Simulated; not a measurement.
# Mn2O6Y2, r2SCAN +U: a self-consistent calculation at fixed positions

Program: an electronic-structure code (development build), plane waves with its own PAW datasets. The cell is a known structure type with other elements put in, at an estimated volume. It was generated, and needn't be a real material.

## Input

Lengths are in Å, energies in eV and positions fractional. Keys for the starting density, mixing and convergence are left out.

```yaml
crystal:
  lattice:
    - [4.04688978, 0.0, 0.0]
    - [0.0, 4.04688978, 0.0]
    - [0.0, 0.0, 8.09377957]
  atoms:
    - { symbol: Mn, position: [0.0, 0.0, 0.0], spin: 4.5 }
    - { symbol: Mn, position: [0.0, 0.0, 0.5], spin: 4.5 }
    - { symbol: O, position: [0.5, 0.0, 0.0] }
    - { symbol: O, position: [0.5, 0.0, 0.5] }
    - { symbol: O, position: [0.0, 0.5, 0.0] }
    - { symbol: O, position: [0.0, 0.5, 0.5] }
    - { symbol: O, position: [0.0, 0.0, 0.25] }
    - { symbol: O, position: [0.0, 0.0, 0.75] }
    - { symbol: "Y", position: [0.5, 0.5, 0.25] }
    - { symbol: "Y", position: [0.5, 0.5, 0.75] }
kpoints:
  mp_grid: { grid: [5, 5, 3], shift: [0.0, 0.0, 0.5] }
magnetization:
  spin_polarized: true
scf:
  occupations: { method: fermi_dirac }
hamiltonian:
  pseudopotentials: { kind: paw }
  xc: r2scan
  hubbard:
    sites: [{ species: Mn, l: d, u_eff: 3.44 }]
    projectors: all-electron-ortho-atomic
basis:
  ecutwfc: 500
```

## Result

- Free energy: -18946.1519 eV per cell, -1894.6152 eV per atom (its zero depends on the PAW datasets)
- Energy extrapolated to zero smearing: -18946.1248 eV per cell
- Valence electrons: 88
- k-points at the start of the run: 12
- Spin: collinear
- Total spin moment of the cell: about 8.0 μB

Electrons near each atom are the smooth valence density's integral over a sphere (radii in Å: Mn 1.40, O 0.95, Y 1.40). The spheres may overlap, only waves up to 11 Å⁻¹ are summed, and the values aren't ionic charges. The spin moments are the program's own, from other spheres that don't overlap.

| Atom | Electrons | Spin moment, μB |
|---|---|---|
| Mn 1 | 14.80 | 3.68 |
| Mn 2 | 14.80 | 3.68 |
| O 3 | 5.66 | -0.06 |
| O 4 | 5.66 | -0.06 |
| O 5 | 5.66 | -0.06 |
| O 6 | 5.66 | -0.06 |
| O 7 | 5.66 | -0.08 |
| O 8 | 5.66 | -0.08 |
| Y 9 | 8.41 | 0.01 |
| Y 10 | 8.41 | 0.01 |

Long-wave Fourier components of the smooth valence density, as the integral over the cell of the density times exp(-iG·r), in electrons:

| h k l | d, Å | Re | Im |
|---|---|---|---|
| 0 0 2 | 4.047 | 20.7 | 0.00 |
| 0 1 0 | 4.047 | 20.7 | 0.00 |
| 1 0 0 | 4.047 | 20.7 | 0.00 |
| 0 1 2 | 2.862 | 20.8 | 0.00 |
| 0 1 -2 | 2.862 | 20.8 | 0.00 |
| 1 0 2 | 2.862 | 20.8 | 0.00 |
| 1 0 -2 | 2.862 | 20.8 | 0.00 |
| 1 1 0 | 2.862 | 20.7 | 0.00 |
| 1 -1 0 | 2.862 | 20.7 | 0.00 |
| 1 1 2 | 2.337 | -12.2 | 0.00 |
| 1 1 -2 | 2.337 | -12.2 | 0.00 |
| 1 -1 2 | 2.337 | -12.2 | 0.00 |
| 1 -1 -2 | 2.337 | -12.2 | 0.00 |
| 0 0 4 | 2.023 | 39.4 | 0.00 |

This state isn't known to be the ground state.
